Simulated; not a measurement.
# VLu, a composed functional: a self-consistent calculation at fixed positions

Program: an electronic-structure code (development build), plane waves with its own PAW datasets. The cell is a known structure type with other elements put in, at an estimated volume. It was generated, and needn't be a real material.

## Input

Lengths are in Å, energies in eV and positions fractional. Keys for the starting density, mixing and convergence are left out.

```yaml
crystal:
  lattice:
    - [3.370113, 0.0, 0.0]
    - [0.0, 3.370113, 0.0]
    - [0.0, 0.0, 3.370113]
  atoms:
    - { symbol: V, position: [0.5, 0.5, 0.5], spin: 2.0 }
    - { symbol: Lu, position: [0.0, 0.0, 0.0] }
kpoints:
  mp_grid: { grid: [3, 3, 3], shift: [0, 0, 0] }
magnetization:
  spin_polarized: true
scf:
  occupations: { method: fermi_dirac }
hamiltonian:
  pseudopotentials: { kind: paw }
  xc: { preset: r2scan0, exx: 0.137 }
basis:
  ecutwfc: 500
```

## Result

The hybrid ran on the mesh above. Its free energy and density were then corrected to a 5×5×5 mesh, by adding the change that an r2SCAN run showed between the two meshes.

- Free energy: -17656.8557 eV per cell, -8828.4278 eV per atom (its zero depends on the PAW datasets)
- Valence electrons: 38
- k-points at the start of the run: 4
- Spin: collinear
- Total spin moment of the cell: about 3.6 μB

Electrons near each atom are the smooth valence density's integral over a sphere (radii in Å: V 1.40, Lu 1.40). The spheres may overlap, only waves up to 11 Å⁻¹ are summed, and the values aren't ionic charges. The spin moments are the program's own, from other spheres that don't overlap.

| Atom | Electrons | Spin moment, μB |
|---|---|---|
| V 1 | 12.14 | 2.82 |
| Lu 2 | 23.12 | 0.29 |

Long-wave Fourier components of the smooth valence density, as its integral over the cell times exp(-iG·r), in electrons:

| h k l | d, Å | Re | Im |
|---|---|---|---|
| 0 0 1 | 3.370 | 9.29 | 0.00 |
| 0 1 0 | 3.370 | 9.29 | 0.00 |
| 1 0 0 | 3.370 | 9.29 | 0.00 |
| 0 1 1 | 2.383 | 21.6 | 0.00 |
| 0 1 -1 | 2.383 | 21.6 | 0.00 |
| 1 0 1 | 2.383 | 21.6 | 0.00 |
| 1 0 -1 | 2.383 | 21.6 | 0.00 |
| 1 1 0 | 2.383 | 21.6 | 0.00 |
| 1 -1 0 | 2.383 | 21.6 | 0.00 |
| 1 1 1 | 1.946 | 6.68 | 0.00 |
| 1 1 -1 | 1.946 | 6.68 | 0.00 |
| 1 -1 1 | 1.946 | 6.68 | 0.00 |
| 1 -1 -1 | 1.946 | 6.68 | 0.00 |
| 0 0 2 | 1.685 | 14.9 | 0.00 |

This state isn't known to be the ground state.
